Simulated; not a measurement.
# SmO6MoBa2, PBE: a self-consistent calculation at fixed positions

Program: an electronic-structure code (development build), plane waves with its own PAW datasets. The cell is strained, with displaced atoms. It was generated, and needn't be a real material.

## Input

Lengths are in Å, energies in eV and positions fractional. Keys for the starting density, mixing and convergence are left out.

```yaml
crystal:
  lattice:
    - [0.050412, 5.877876, 0.057598]
    - [5.786488, 0.050412, 0.135505]
    - [2.822296, 2.923273, -4.069861]
  atoms:
    - { symbol: Sm, position: [0.49316, 0.466976, 0.022745] }
    - { symbol: O, position: [0.246956, 0.230697, 0.527365] }
    - { symbol: O, position: [0.761766, 0.761567, 0.476605] }
    - { symbol: Mo, position: [0.000506, 0.024185, 0.994644] }
    - { symbol: Ba, position: [0.743491, 0.248535, 0.505648] }
    - { symbol: Ba, position: [0.247087, 0.735216, 0.494755] }
    - { symbol: O, position: [0.240417, 0.243586, 0.989463] }
    - { symbol: O, position: [0.223727, 0.780264, 0.992153] }
    - { symbol: O, position: [0.777615, 0.759003, 0.978845] }
    - { symbol: O, position: [0.745614, 0.233393, 0.021657] }
kpoints:
  mp_grid: { grid: [4, 4, 4], shift: [0.5, 0.5, 0.0] }
magnetization:
  spin_polarized: false
scf:
  occupations: { method: fermi_dirac }
  lower_state_search: "off"
hamiltonian:
  pseudopotentials: { kind: paw }
  xc: pbe
basis:
  ecutwfc: 420
```

## Result

- Free energy: -28510.8924 eV per cell, -2851.0892 eV per atom (its zero depends on the PAW datasets)
- Energy extrapolated to zero smearing: -28510.5401 eV per cell
- Valence electrons: 86
- k-points at the start of the run: 32
- Spin: not polarised

Electrons near each atom are the smooth valence density's integral over a sphere (radii in Å: Sm 1.40, O 0.95, Mo 1.40, Ba 1.40). The spheres may overlap, only waves up to 11 Å⁻¹ are summed, and the values aren't ionic charges.

| Atom | Electrons |
|---|---|
| Sm 1 | 14.35 |
| O 2 | 5.77 |
| O 3 | 5.68 |
| Mo 4 | 13.63 |
| Ba 5 | 7.40 |
| Ba 6 | 7.40 |
| O 7 | 5.78 |
| O 8 | 5.71 |
| O 9 | 5.67 |
| O 10 | 5.84 |

Long-wave Fourier components of the smooth valence density, as its integral over the cell times exp(-iG·r), in electrons:

| h k l | d, Å | Re | Im |
|---|---|---|---|
| 0 1 0 | 4.855 | 1.27 | -4.04 |
| 1 0 0 | 4.844 | 0.86 | -0.53 |
| 1 0 1 | 4.758 | 2.13 | 1.57 |
| 0 1 1 | 4.649 | 0.76 | -1.90 |
| 0 0 1 | 4.162 | 20.5 | -0.53 |
| 1 1 1 | 4.156 | 20.6 | -1.27 |
| 1 -1 0 | 4.087 | 20.6 | -2.63 |
| 1 1 0 | 3.012 | 13.9 | 2.66 |
| 1 -1 1 | 2.945 | 13.7 | -1.20 |
| 2 0 1 | 2.938 | 14.0 | -1.68 |
| 0 2 1 | 2.891 | 12.8 | 1.66 |
| 1 -1 -1 | 2.888 | 13.3 | -2.02 |
| 1 1 2 | 2.875 | 13.2 | -1.68 |
| 0 1 -1 | 2.548 | -0.09 | -3.85 |

This state isn't known to be the ground state.
